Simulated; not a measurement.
# C4O4, a composed functional: a self-consistent calculation at fixed positions

Program: an electronic-structure code (development build), plane waves with its own PAW datasets. The cell is strained, with displaced atoms. It was generated, and needn't be a real material.

## Input

Lengths are in Å, energies in eV and positions fractional. Keys for the starting density, mixing and convergence are left out.

```yaml
crystal:
  lattice:
    - [5.81984081, 0.03654537, -0.05015337]
    - [0.03654537, 5.85440603, -0.00055939]
    - [-0.05015337, -0.00055939, 5.72312222]
  atoms:
    - { symbol: C, position: [0.95769418, 0.9692032, 0.92374381] }
    - { symbol: C, position: [0.55882907, 0.03463507, 0.4769534] }
    - { symbol: C, position: [0.46885462, 0.51839645, 0.05927409] }
    - { symbol: C, position: [0.03489776, 0.47209835, 0.56011426] }
    - { symbol: O, position: [0.05798353, 0.07600685, 0.07633005] }
    - { symbol: O, position: [0.41176368, 0.92540402, 0.58462175] }
    - { symbol: O, position: [0.55428226, 0.44259598, 0.95169812] }
    - { symbol: O, position: [0.91752766, 0.58552297, 0.42415474] }
kpoints:
  mp_grid: { grid: [3, 3, 3], shift: [0.5, 0.5, 0.5] }
magnetization:
  spin_polarized: false
scf:
  occupations: { method: gaussian, width: 0.1497 }
  lower_state_search: "off"
hamiltonian:
  pseudopotentials: { kind: paw }
  xc: { exchange: r2scan, correlation: pbesol }
basis:
  ecutwfc: 500
```

## Result

- Free energy: -3275.3359 eV per cell, -409.4170 eV per atom (its zero depends on the PAW datasets)
- Energy extrapolated to zero smearing: -3275.3359 eV per cell
- Valence electrons: 40
- k-points at the start of the run: 14
- Spin: not polarised

Electrons near each atom are the smooth valence density's integral over a sphere (radii in Å: C 1.06, O 0.95). The spheres may overlap, only waves up to 11 Å⁻¹ are summed, and the values aren't ionic charges.

| Atom | Electrons |
|---|---|
| C 1 | 4.25 |
| C 2 | 4.12 |
| C 3 | 6.14 |
| C 4 | 4.26 |
| O 5 | 5.86 |
| O 6 | 5.82 |
| O 7 | 6.53 |
| O 8 | 5.86 |

Long-wave Fourier components of the smooth valence density, as its integral over the cell times exp(-iG·r), in electrons:

| h k l | d, Å | Re | Im |
|---|---|---|---|
| 0 1 0 | 5.854 | -0.23 | 0.62 |
| 1 0 0 | 5.819 | 0.12 | 0.33 |
| 0 0 1 | 5.723 | 0.17 | 0.34 |
| 1 1 0 | 4.153 | 1.10 | -4.65 |
| 1 0 -1 | 4.116 | -1.73 | 3.71 |
| 1 -1 0 | 4.101 | 1.59 | -4.71 |
| 0 1 -1 | 4.092 | -0.48 | -7.84 |
| 0 1 1 | 4.092 | -1.49 | -4.34 |
| 1 0 1 | 4.045 | 0.17 | -4.28 |
| 1 1 -1 | 3.381 | 21.6 | -0.09 |
| 1 -1 -1 | 3.353 | 22.5 | 3.72 |
| 1 1 1 | 3.341 | 21.7 | 0.18 |
| 1 -1 1 | 3.314 | 21.3 | -1.27 |
| 0 2 0 | 2.927 | 18.0 | -0.83 |

This state isn't known to be the ground state.
